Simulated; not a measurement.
# Hg2AlGd2, PBE: a self-consistent calculation at fixed positions

Program: an electronic-structure code (development build), plane waves with its own PAW datasets. The cell is a known structure type with other elements put in, then strained and with its atoms displaced. It was generated, and needn't be a real material.

## Input

Lengths are in Å, energies in eV and positions fractional. Keys for the starting density, mixing and convergence are left out.

```yaml
crystal:
  lattice:
    - [-2.252616, 2.986771, 4.605854]
    - [4.393673, -0.029417, -0.034637]
    - [2.213141, 2.993721, -4.629303]
  atoms:
    - { symbol: Hg, position: [0.714043, 0.494837, 0.732671] }
    - { symbol: Hg, position: [0.291463, 0.464661, 0.326239] }
    - { symbol: Al, position: [0.957713, 0.985692, 0.983537] }
    - { symbol: Gd, position: [0.284775, 0.809586, 0.642971] }
    - { symbol: Gd, position: [0.673318, 0.202182, 0.296998] }
kpoints:
  mp_grid: { grid: [4, 5, 4], shift: [0.5, 0.5, 0.0] }
magnetization:
  spin_polarized: false
scf:
  occupations: { method: fermi_dirac }
  lower_state_search: "off"
hamiltonian:
  pseudopotentials: { kind: paw }
  xc: pbe
basis:
  ecutwfc: 420
```

## Result

- Free energy: -46815.5900 eV per cell, -9363.1180 eV per atom (its zero depends on the PAW datasets)
- Energy extrapolated to zero smearing: -46814.7483 eV per cell
- Valence electrons: 79
- k-points at the start of the run: 40
- Spin: not polarised

Electrons near each atom are the smooth valence density's integral over a sphere (radii in Å: Hg 1.40, Al 1.40, Gd 1.40). The spheres may overlap, only waves up to 11 Å⁻¹ are summed, and the values aren't ionic charges.

| Atom | Electrons |
|---|---|
| Hg 1 | 18.93 |
| Hg 2 | 18.93 |
| Al 3 | 2.01 |
| Gd 4 | 15.94 |
| Gd 5 | 15.86 |

Long-wave Fourier components of the smooth valence density, as its integral over the cell times exp(-iG·r), in electrons:

| h k l | d, Å | Re | Im |
|---|---|---|---|
| 0 0 1 | 5.032 | -21.0 | -0.56 |
| 1 0 0 | 4.995 | -16.1 | -0.71 |
| 1 0 -1 | 4.600 | 14.8 | 6.75 |
| 1 -1 -1 | 3.989 | -16.7 | -1.39 |
| 0 1 0 | 3.940 | -20.0 | -4.01 |
| 1 -1 0 | 3.563 | -13.4 | -5.23 |
| 0 1 1 | 3.518 | -16.8 | -3.70 |
| 1 0 1 | 2.990 | -0.73 | 11.1 |
| 2 -1 -1 | 2.828 | 20.2 | 1.73 |
| 1 -1 -2 | 2.818 | 16.8 | -0.99 |
| 0 1 -1 | 2.806 | 21.9 | -0.27 |
| 1 1 0 | 2.771 | 18.8 | 1.91 |
| 1 0 -2 | 2.738 | 11.2 | -7.22 |
| 2 0 -1 | 2.720 | 13.8 | 0.77 |

This state isn't known to be the ground state.
